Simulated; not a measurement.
# Mo4Fe8, PBE: a self-consistent calculation at fixed positions

Program: an electronic-structure code (development build), plane waves with its own PAW datasets. The cell is strained, with displaced atoms. It was generated, and needn't be a real material.

## Input

Lengths are in Å, energies in eV and positions fractional. Keys for the starting density, mixing and convergence are left out.

```yaml
crystal:
  lattice:
    - [4.730673, 0.009475, 0.008388]
    - [-2.357131, 4.068446, 0.047506]
    - [0.01394, 0.09921, 7.921748]
  atoms:
    - { symbol: Mo, position: [0.323154, 0.624086, 0.581466] }
    - { symbol: Mo, position: [0.690593, 0.333316, 0.05949] }
    - { symbol: Mo, position: [0.306657, 0.621497, 0.911425] }
    - { symbol: Mo, position: [0.672814, 0.373147, 0.427578] }
    - { symbol: Fe, position: [0.026917, 0.99598, 0.504857] }
    - { symbol: Fe, position: [0.036591, 0.063005, 0.995147] }
    - { symbol: Fe, position: [0.215024, 0.44889, 0.286066] }
    - { symbol: Fe, position: [0.874087, 0.174324, 0.729067] }
    - { symbol: Fe, position: [0.696149, 0.846634, 0.240702] }
    - { symbol: Fe, position: [0.806362, 0.662788, 0.752631] }
    - { symbol: Fe, position: [0.169949, 0.877022, 0.228697] }
    - { symbol: Fe, position: [0.367305, 0.229552, 0.752649] }
kpoints:
  mp_grid: { grid: [5, 5, 3], shift: [0.5, 0.5, 0.0] }
magnetization:
  spin_polarized: false
scf:
  occupations: { method: fermi_dirac }
  lower_state_search: "off"
hamiltonian:
  pseudopotentials: { kind: paw }
  xc: pbe
basis:
  ecutwfc: 420
```

## Result

- Free energy: -55664.9441 eV per cell, -4638.7453 eV per atom (its zero depends on the PAW datasets)
- Energy extrapolated to zero smearing: -55664.6478 eV per cell
- Valence electrons: 184
- k-points at the start of the run: 38
- Spin: not polarised

Electrons near each atom are the smooth valence density's integral over a sphere (radii in Å: Mo 1.40, Fe 1.40). The spheres may overlap, only waves up to 11 Å⁻¹ are summed, and the values aren't ionic charges.

| Atom | Electrons |
|---|---|
| Mo 1 | 12.94 |
| Mo 2 | 12.60 |
| Mo 3 | 12.87 |
| Mo 4 | 12.65 |
| Fe 5 | 16.25 |
| Fe 6 | 16.36 |
| Fe 7 | 16.40 |
| Fe 8 | 16.57 |
| Fe 9 | 16.36 |
| Fe 10 | 16.56 |
| Fe 11 | 16.39 |
| Fe 12 | 16.80 |

Long-wave Fourier components of the smooth valence density, as its integral over the cell times exp(-iG·r), in electrons:

| h k l | d, Å | Re | Im |
|---|---|---|---|
| 0 0 1 | 7.920 | -1.86 | 4.07 |
| 1 0 0 | 4.098 | 19.6 | -5.45 |
| 1 -1 0 | 4.084 | 27.9 | 4.27 |
| 0 1 0 | 4.072 | 4.44 | -4.32 |
| 0 0 2 | 3.960 | -27.4 | -0.29 |
| 1 0 1 | 3.663 | -6.87 | 0.99 |
| 0 1 1 | 3.659 | 20.1 | -8.10 |
| 1 -1 -1 | 3.644 | -5.64 | -8.11 |
| 1 0 -1 | 3.616 | 7.17 | 0.28 |
| 1 -1 1 | 3.615 | -0.02 | 7.12 |
| 0 1 -1 | 3.585 | -11.9 | 2.36 |
| 0 1 2 | 2.875 | 7.58 | -20.3 |
| 1 0 2 | 2.870 | 12.9 | -5.50 |
| 1 -1 -2 | 2.857 | 1.34 | -6.38 |

This state isn't known to be the ground state.
